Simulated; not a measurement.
# Cr4Si2O8, PBE: a self-consistent calculation at fixed positions

Program: an electronic-structure code (development build), plane waves with its own PAW datasets. The cell matches entry 9006276 of the Crystallography Open Database, at 1.000 times its volume per atom.

## Input

Lengths are in Å, energies in eV and positions fractional. Keys for the starting density, mixing and convergence are left out.

```yaml
crystal:
  lattice:
    - [0.0, 5.5848591, 4.79680843]
    - [2.85118333, 0.0, 4.79680843]
    - [2.85118333, 5.5848591, 0.0]
  atoms:
    - { symbol: Cr, position: [0.4816, 0.4816, 0.7684], spin: 3.0 }
    - { symbol: Cr, position: [0.7684, 0.7684, 0.4816], spin: 3.0 }
    - { symbol: Cr, position: [0.5184, 0.5184, 0.2316], spin: 3.0 }
    - { symbol: Cr, position: [0.2316, 0.2316, 0.5184], spin: 3.0 }
    - { symbol: Si, position: [0.125, 0.125, 0.125] }
    - { symbol: Si, position: [0.875, 0.875, 0.875] }
    - { symbol: O, position: [0.3229, 0.1401, 0.7747] }
    - { symbol: O, position: [0.1401, 0.3229, 0.2623] }
    - { symbol: O, position: [0.2623, 0.7747, 0.1401] }
    - { symbol: O, position: [0.7747, 0.2623, 0.3229] }
    - { symbol: O, position: [0.6771, 0.8599, 0.2253] }
    - { symbol: O, position: [0.8599, 0.6771, 0.7377] }
    - { symbol: O, position: [0.7377, 0.2253, 0.8599] }
    - { symbol: O, position: [0.2253, 0.7377, 0.6771] }
kpoints:
  mp_grid: { grid: [4, 4, 4], shift: [0.0, 0.0, 0.0] }
magnetization:
  spin_polarized: true
scf:
  occupations: { method: fermi_dirac }
hamiltonian:
  pseudopotentials: { kind: paw }
  xc: pbe
basis:
  ecutwfc: 420
```

## Result

- Free energy: -19329.3079 eV per cell, -1380.6649 eV per atom (its zero depends on the PAW datasets)
- Energy extrapolated to zero smearing: -19329.3074 eV per cell
- Valence electrons: 112
- k-points at the start of the run: 36 (the crystal's symmetry wasn't imposed)
- Spin: collinear
- Total spin moment of the cell: about 0.0 μB

Electrons near each atom are the smooth valence density's integral over a sphere (radii in Å: Cr 1.40, Si 1.40, O 0.95). The spheres may overlap, only waves up to 11 Å⁻¹ are summed, and the values aren't ionic charges. The spin moments are the program's own, from other spheres that don't overlap.

| Atom | Electrons | Spin moment, μB |
|---|---|---|
| Cr 1 | 13.41 | -2.82 |
| Cr 2 | 13.41 | 2.82 |
| Cr 3 | 13.41 | 2.82 |
| Cr 4 | 13.41 | -2.82 |
| Si 5 | 7.12 | 0.00 |
| Si 6 | 7.12 | 0.00 |
| O 7 | 5.85 | -0.01 |
| O 8 | 5.85 | -0.01 |
| O 9 | 5.85 | 0.01 |
| O 10 | 5.85 | 0.01 |
| O 11 | 5.85 | 0.01 |
| O 12 | 5.85 | 0.01 |
| O 13 | 5.85 | -0.01 |
| O 14 | 5.85 | -0.01 |

Long-wave Fourier components of the smooth valence density, as its integral over the cell times exp(-iG·r), in electrons:

| h k l | d, Å | Re | Im |
|---|---|---|---|
| 0 1 0 | 4.489 | -14.2 | 0.00 |
| 1 1 1 | 4.489 | 14.2 | 0.00 |
| 0 0 1 | 4.489 | -14.2 | 0.00 |
| 1 0 0 | 4.489 | -14.2 | 0.00 |
| 0 1 -1 | 3.639 | -1.09 | 0.00 |
| 2 1 1 | 3.639 | 1.09 | 0.00 |
| 1 -1 1 | 2.965 | -0.25 | 0.00 |
| 1 0 2 | 2.965 | 0.25 | 0.00 |
| 2 0 1 | 2.965 | 0.25 | 0.00 |
| 2 1 2 | 2.965 | 0.25 | 0.00 |
| 2 0 2 | 2.792 | -25.9 | 0.00 |
| 2 2 1 | 2.706 | -27.3 | 0.00 |
| 1 2 0 | 2.706 | -27.3 | 0.00 |
| 2 1 0 | 2.706 | -27.3 | 0.00 |

This state isn't known to be the ground state.
